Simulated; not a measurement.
# Ba2CaSeO5, PBE: a self-consistent calculation at fixed positions

Program: an electronic-structure code (development build), plane waves with its own PAW datasets. The cell is a crystal's, with a point defect. It was generated, and needn't be a real material.

## Input

Lengths are in Å, energies in eV and positions fractional. Keys for the starting density, mixing and convergence are left out.

```yaml
crystal:
  lattice:
    - [0.023919, 4.100587, 4.116637]
    - [4.133009, 0.064403, 4.076153]
    - [4.165011, 4.092104, 0.032402]
  atoms:
    - { symbol: Ba, position: [0.222043, 0.26024, 0.249538] }
    - { symbol: Ba, position: [0.72292, 0.749537, 0.73946] }
    - { symbol: Ca, position: [0.960272, 0.995135, 0.037147] }
    - { symbol: Se, position: [0.507691, 0.500983, 0.454222] }
    - { symbol: O, position: [0.72616, 0.243644, 0.257475] }
    - { symbol: O, position: [0.256861, 0.70439, 0.294746] }
    - { symbol: O, position: [0.717075, 0.324923, 0.738165] }
    - { symbol: O, position: [0.265486, 0.247569, 0.747919] }
    - { symbol: O, position: [0.750351, 0.705654, 0.297398] }
kpoints:
  mp_grid: { grid: [4, 4, 4], shift: [0.0, 0.0, 0.0] }
magnetization:
  spin_polarized: false
scf:
  occupations: { method: fermi_dirac }
  lower_state_search: "off"
hamiltonian:
  pseudopotentials: { kind: paw }
  xc: pbe
basis:
  ecutwfc: 420
```

## Result

- Free energy: -22025.7527 eV per cell, -2447.3059 eV per atom (its zero depends on the PAW datasets)
- Energy extrapolated to zero smearing: -22025.7424 eV per cell
- Valence electrons: 76
- k-points at the start of the run: 36
- Spin: not polarised

Electrons near each atom are the smooth valence density's integral over a sphere (radii in Å: Ba 1.40, Ca 1.40, Se 1.40, O 0.95). The spheres may overlap, only waves up to 11 Å⁻¹ are summed, and the values aren't ionic charges.

| Atom | Electrons |
|---|---|
| Ba 1 | 7.40 |
| Ba 2 | 7.45 |
| Ca 3 | 9.25 |
| Se 4 | 16.37 |
| O 5 | 5.74 |
| O 6 | 5.83 |
| O 7 | 5.67 |
| O 8 | 5.64 |
| O 9 | 5.76 |

Long-wave Fourier components of the smooth valence density, as its integral over the cell times exp(-iG·r), in electrons:

| h k l | d, Å | Re | Im |
|---|---|---|---|
| 1 1 1 | 4.773 | -3.05 | -8.04 |
| 1 0 0 | 4.737 | -8.46 | 7.91 |
| 0 0 1 | 4.722 | -9.43 | -10.3 |
| 0 1 0 | 4.674 | -11.2 | -5.17 |
| 0 1 1 | 4.137 | 23.9 | -0.12 |
| 1 1 0 | 4.080 | 13.5 | -0.38 |
| 1 0 1 | 4.063 | 14.0 | -0.44 |
| 1 1 2 | 2.919 | 16.6 | 5.21 |
| 1 0 -1 | 2.908 | 16.9 | 0.22 |
| 2 1 1 | 2.905 | 8.15 | 8.13 |
| 1 2 1 | 2.902 | 16.8 | 0.19 |
| 1 -1 0 | 2.879 | 18.6 | -1.37 |
| 0 1 -1 | 2.853 | 10.2 | -4.03 |
| 1 2 2 | 2.499 | -2.41 | -1.89 |

This state isn't known to be the ground state.
